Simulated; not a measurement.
# RuCl2O2H4, BLYP: a self-consistent calculation at fixed positions

Program: an electronic-structure code (development build), plane waves with its own PAW datasets. The cell is a known structure type with other elements put in, then strained and with its atoms displaced. It was generated, and needn't be a real material.

## Input

Lengths are in Å, energies in eV and positions fractional. Keys for the starting density, mixing and convergence are left out.

```yaml
crystal:
  lattice:
    - [3.684288, 4.322902, 0.048849]
    - [3.609128, -4.259159, -0.029543]
    - [0.467545, -0.028419, -3.688623]
  atoms:
    - { symbol: Ru, position: [0.021027, 0.012963, 0.001516] }
    - { symbol: Cl, position: [0.225692, 0.250345, 0.452288] }
    - { symbol: Cl, position: [0.764723, 0.771579, 0.543215] }
    - { symbol: O, position: [0.253547, 0.788547, 0.992515] }
    - { symbol: O, position: [0.742164, 0.246996, 0.038971] }
    - { symbol: H, position: [0.395409, 0.770454, 0.866469] }
    - { symbol: H, position: [0.230163, 0.598824, 0.121533] }
    - { symbol: H, position: [0.586637, 0.230706, 0.137067] }
    - { symbol: H, position: [0.768613, 0.39904, 0.898689] }
kpoints:
  mp_grid: { grid: [3, 4, 5], shift: [0.0, 0.0, 0.5] }
magnetization:
  spin_polarized: false
scf:
  occupations: { method: fermi_dirac }
  lower_state_search: "off"
hamiltonian:
  pseudopotentials: { kind: paw }
  xc: blyp
basis:
  ecutwfc: 420
```

## Result

- Free energy: -9264.4172 eV per cell, -1029.3797 eV per atom (its zero depends on the PAW datasets)
- Energy extrapolated to zero smearing: -9264.4057 eV per cell
- Valence electrons: 46
- k-points at the start of the run: 31
- Spin: not polarised

Electrons near each atom are the smooth valence density's integral over a sphere (radii in Å: Ru 1.40, Cl 1.28, O 0.95, H 0.66). The spheres may overlap, only waves up to 11 Å⁻¹ are summed, and the values aren't ionic charges.

| Atom | Electrons |
|---|---|
| Ru 1 | 15.04 |
| Cl 2 | 6.25 |
| Cl 3 | 6.20 |
| O 4 | 5.99 |
| O 5 | 6.08 |
| H 6 | 1.15 |
| H 7 | 0.76 |
| H 8 | 1.18 |
| H 9 | 1.13 |

Long-wave Fourier components of the smooth valence density, as its integral over the cell times exp(-iG·r), in electrons:

| h k l | d, Å | Re | Im |
|---|---|---|---|
| 1 0 0 | 5.586 | 13.4 | -1.74 |
| 0 1 0 | 5.479 | 14.6 | -1.33 |
| 1 -1 0 | 4.290 | 9.87 | -1.00 |
| 0 0 1 | 3.689 | 14.1 | -1.28 |
| 1 1 0 | 3.619 | 13.1 | -2.97 |
| 0 1 1 | 3.221 | 6.45 | -0.74 |
| 1 0 1 | 3.204 | 7.34 | -1.61 |
| 1 0 -1 | 2.967 | 8.77 | -1.35 |
| 0 1 -1 | 2.922 | 13.1 | -0.96 |
| 1 -1 -1 | 2.822 | -6.30 | -2.88 |
| 2 0 0 | 2.793 | -6.57 | -2.96 |
| 1 -1 1 | 2.773 | -6.12 | -1.46 |
| 1 1 1 | 2.759 | 24.0 | -3.78 |
| 0 2 0 | 2.740 | -5.90 | 1.20 |

This state isn't known to be the ground state.
